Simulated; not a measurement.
# TbGe2Co2ScAs, r2SCAN: a self-consistent calculation at fixed positions

Program: an electronic-structure code (development build), plane waves with its own PAW datasets. The cell is a stack of two films. It was generated, and needn't be a real material.

## Input

Lengths are in Å, energies in eV and positions fractional. Keys for the starting density, mixing and convergence are left out.

```yaml
crystal:
  lattice:
    - [3.909238, 0.008102, -0.029629]
    - [-0.008102, -4.070518, -0.007762]
    - [-0.067248, 0.017616, 8.746821]
  atoms:
    - { symbol: Tb, position: [0.558305, 0.21109, 0.360693] }
    - { symbol: Ge, position: [0.061517, 0.733818, 0.50989] }
    - { symbol: Ge, position: [0.078596, 0.737868, 0.207238] }
    - { symbol: Co, position: [0.596174, 0.743629, 0.080163] }
    - { symbol: Co, position: [0.021551, 0.214566, 0.067696] }
    - { symbol: Sc, position: [0.162095, 0.38226, 0.803161] }
    - { symbol: As, position: [0.690098, 0.890239, 0.806397] }
kpoints:
  mp_grid: { grid: [5, 5, 2], shift: [0.0, 0.0, 0.5] }
magnetization:
  spin_polarized: false
scf:
  occupations: { method: fermi_dirac }
  lower_state_search: standard
hamiltonian:
  pseudopotentials: { kind: paw }
  xc: r2scan
basis:
  ecutwfc: 500
```

## Result

- Free energy: -35827.0288 eV per cell, -5118.1470 eV per atom (its zero depends on the PAW datasets)
- Energy extrapolated to zero smearing: -35826.8893 eV per cell
- Valence electrons: 107
- k-points at the start of the run: 25
- Spin: not polarised

Electrons near each atom are the smooth valence density's integral over a sphere (radii in Å: Tb 1.40, Ge 1.40, Co 1.39, Sc 1.40, As 1.40). The spheres may overlap, only waves up to 11 Å⁻¹ are summed, and the values aren't ionic charges.

| Atom | Electrons |
|---|---|
| Tb 1 | 16.78 |
| Ge 2 | 12.86 |
| Ge 3 | 13.47 |
| Co 4 | 16.80 |
| Co 5 | 16.63 |
| Sc 6 | 9.45 |
| As 7 | 14.14 |

Long-wave Fourier components of the smooth valence density, as its integral over the cell times exp(-iG·r), in electrons:

| h k l | d, Å | Re | Im |
|---|---|---|---|
| 0 0 1 | 8.746 | 16.4 | -17.3 |
| 0 0 2 | 4.373 | 0.75 | -3.45 |
| 0 1 0 | 4.071 | 7.45 | 11.4 |
| 1 0 0 | 3.909 | 9.19 | 6.06 |
| 0 1 -1 | 3.696 | 3.61 | 0.68 |
| 0 1 1 | 3.685 | 1.14 | 1.40 |
| 1 0 -1 | 3.589 | 4.80 | 5.89 |
| 1 0 1 | 3.549 | 0.68 | 6.92 |
| 0 1 -2 | 2.985 | -18.6 | -3.55 |
| 0 1 2 | 2.974 | 15.3 | 4.05 |
| 1 0 -2 | 2.937 | 11.2 | 16.1 |
| 0 0 3 | 2.915 | -16.1 | -29.6 |
| 1 0 2 | 2.892 | 1.64 | -17.3 |
| 1 -1 0 | 2.825 | -0.01 | 11.1 |

This state isn't known to be the ground state.
